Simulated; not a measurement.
# Se2Cl2Ni2, BLYP +U with spin-orbit coupling: a self-consistent calculation at fixed positions

Program: an electronic-structure code (development build), plane waves with its own PAW datasets. The cell is a known structure type with other elements put in, then strained and with its atoms displaced. It was generated, and needn't be a real material.

## Input

Lengths are in Å, energies in eV and positions fractional. Keys for the starting density, mixing and convergence are left out.

```yaml
crystal:
  lattice:
    - [1.825179, 3.197856, 0.037302]
    - [-1.855349, 3.215274, 0.051234]
    - [-1.879373, 1.202602, 8.802111]
  atoms:
    - { symbol: Se, position: [0.200351, 0.595422, 0.593631] }
    - { symbol: Se, position: [0.807138, 0.402435, 0.406142] }
    - { symbol: Cl, position: [0.402597, 0.21967, 0.163195] }
    - { symbol: Cl, position: [0.625517, 0.782401, 0.83312] }
    - { symbol: Ni, position: [0.116356, 0.774059, 0.351803], spin: 2, spin_axis: [0.49567, 0.86845, 0.01013] }
    - { symbol: Ni, position: [0.876928, 0.243008, 0.646629], spin: 2, spin_axis: [0.49567, 0.86845, 0.01013] }
kpoints:
  mp_grid: { grid: [6, 6, 2], shift: [0.0, 0.0, 0.5] }
magnetization:
  noncollinear: true
  spin_orbit: true
scf:
  occupations: { method: gaussian, width: 0.0233 }
hamiltonian:
  pseudopotentials: { kind: paw_fr }
  xc: blyp
  hubbard:
    projectors: all-electron-ortho-atomic
    sites: [{ species: Ni, l: d, u_eff: 3.68 }]
basis:
  ecutwfc: 420
```

## Result

- Free energy: -24820.9481 eV per cell, -4136.8247 eV per atom (its zero depends on the PAW datasets)
- Energy extrapolated to zero smearing: -24820.9477 eV per cell
- Valence electrons: 82
- k-points at the start of the run: 72
- Spin: spinor wavefunctions, with every site's spin moment under 0.01 μB

Electrons near each atom are the smooth valence density's integral over a sphere (radii in Å: Se 1.40, Cl 1.28, Ni 1.38). The spheres may overlap, only waves up to 11 Å⁻¹ are summed, and the values aren't ionic charges.

| Atom | Electrons |
|---|---|
| Se 1 | 15.81 |
| Se 2 | 15.80 |
| Cl 3 | 6.14 |
| Cl 4 | 6.14 |
| Ni 5 | 18.57 |
| Ni 6 | 18.62 |

Eigenvalues of the Hubbard occupation matrices (spin and orbital together):

- Ni 5 3d: 0.76 0.76 0.89 0.89 0.90 0.90 0.97 0.97 0.97 0.97
- Ni 6 3d: 0.76 0.76 0.89 0.89 0.90 0.90 0.97 0.97 0.97 0.97

Long-wave Fourier components of the smooth valence density, as its integral over the cell times exp(-iG·r), in electrons:

| h k l | d, Å | Re | Im |
|---|---|---|---|
| 0 0 1 | 8.778 | -39.2 | -0.05 |
| 0 0 2 | 4.389 | -3.47 | -0.19 |
| 0 1 1 | 3.189 | 23.3 | -0.98 |
| 1 1 0 | 3.171 | 21.1 | -0.23 |
| 1 0 0 | 3.159 | 22.1 | 0.76 |
| 1 1 1 | 3.135 | -13.7 | 0.13 |
| 0 1 0 | 3.099 | -14.1 | -0.27 |
| 1 0 -1 | 3.085 | -13.5 | 0.35 |
| 0 0 3 | 2.926 | 22.7 | 0.15 |
| 0 1 2 | 2.905 | -28.4 | 1.09 |
| 1 0 1 | 2.871 | -27.3 | -0.33 |
| 1 1 -1 | 2.851 | -25.7 | 1.51 |
| 1 1 2 | 2.773 | 4.11 | -0.23 |
| 0 1 -1 | 2.713 | 3.91 | 1.32 |

This state isn't known to be the ground state.
